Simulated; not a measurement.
# Bi2CaC2O8, a composed functional: a self-consistent calculation at fixed positions

Program: an electronic-structure code (development build), plane waves with its own PAW datasets. The cell is a slab in vacuum. It was generated, and needn't be a real material.

## Input

Lengths are in Å, energies in eV and positions fractional. Keys for the starting density, mixing and convergence are left out.

```yaml
crystal:
  lattice:
    - [5.445894, 0.0, 0.0]
    - [-0.110711, 11.475902, 0.0]
    - [0.0, 0.0, 19.31871875]
  atoms:
    - { symbol: Bi, position: [0.956151, 0.57401, 0.53217752] }
    - { symbol: Bi, position: [0.443542, 0.347969, 0.50268083] }
    - { symbol: Ca, position: [0.444991, 0.995669, 0.43998777] }
    - { symbol: C, position: [0.958088, 0.161116, 0.47108009] }
    - { symbol: C, position: [0.442513, 0.760585, 0.56001223] }
    - { symbol: O, position: [0.700816, 0.482287, 0.44613844] }
    - { symbol: O, position: [0.17975, 0.506852, 0.45232909] }
    - { symbol: O, position: [0.302576, 0.065771, 0.55770193] }
    - { symbol: O, position: [0.09475, 0.091705, 0.5028567] }
    - { symbol: O, position: [0.108398, 0.860757, 0.46848999] }
    - { symbol: O, position: [0.293653, 0.82856, 0.52699493] }
    - { symbol: O, position: [0.962245, 0.271442, 0.48922753] }
    - { symbol: O, position: [0.440488, 0.643918, 0.54112213] }
kpoints:
  mp_grid: { grid: [4, 2, 1], shift: [0.0, 0.5, 0.0] }
magnetization:
  spin_polarized: false
scf:
  occupations: { method: fermi_dirac, width: 0.1359 }
  lower_state_search: "off"
hamiltonian:
  pseudopotentials: { kind: paw }
  xc: { exchange: r2scan, correlation: pbe }
efield:
  axis: 3
  dipole_correction: true
basis:
  ecutwfc: 500
```

## Result

- Free energy: -31670.2580 eV per cell, -2436.1737 eV per atom (its zero depends on the PAW datasets)
- Energy extrapolated to zero smearing: -31670.0520 eV per cell
- Valence electrons: 96
- k-points at the start of the run: 4
- Spin: not polarised

Electrons near each atom are the smooth valence density's integral over a sphere (radii in Å: Bi 1.40, Ca 1.40, C 1.06, O 0.95). The spheres may overlap, only waves up to 11 Å⁻¹ are summed, and the values aren't ionic charges.

| Atom | Electrons |
|---|---|
| Bi 1 | 12.52 |
| Bi 2 | 12.44 |
| Ca 3 | 8.23 |
| C 4 | 5.07 |
| C 5 | 4.61 |
| O 6 | 5.42 |
| O 7 | 5.47 |
| O 8 | 5.43 |
| O 9 | 5.97 |
| O 10 | 5.48 |
| O 11 | 5.90 |
| O 12 | 5.86 |
| O 13 | 5.74 |

Long-wave Fourier components of the smooth valence density, as its integral over the cell times exp(-iG·r), in electrons:

| h k l | d, Å | Re | Im |
|---|---|---|---|
| 0 0 1 | 19.319 | -92.1 | -0.14 |
| 0 1 0 | 11.476 | -8.67 | -1.81 |
| 0 1 1 | 9.866 | 4.87 | 1.06 |
| 0 1 -1 | 9.866 | 12.3 | 3.39 |
| 0 0 2 | 9.659 | 81.0 | 0.21 |
| 0 1 2 | 7.390 | -1.43 | -1.18 |
| 0 1 -2 | 7.390 | -15.3 | -5.58 |
| 0 0 3 | 6.440 | -64.9 | -0.14 |
| 0 2 0 | 5.738 | 12.8 | -2.67 |
| 0 1 3 | 5.616 | -1.29 | 2.03 |
| 0 1 -3 | 5.616 | 17.0 | 8.01 |
| 0 2 1 | 5.500 | -6.86 | -2.53 |
| 0 2 -1 | 5.500 | -16.3 | 7.00 |
| 1 0 0 | 5.446 | -0.25 | -21.3 |

This state isn't known to be the ground state.
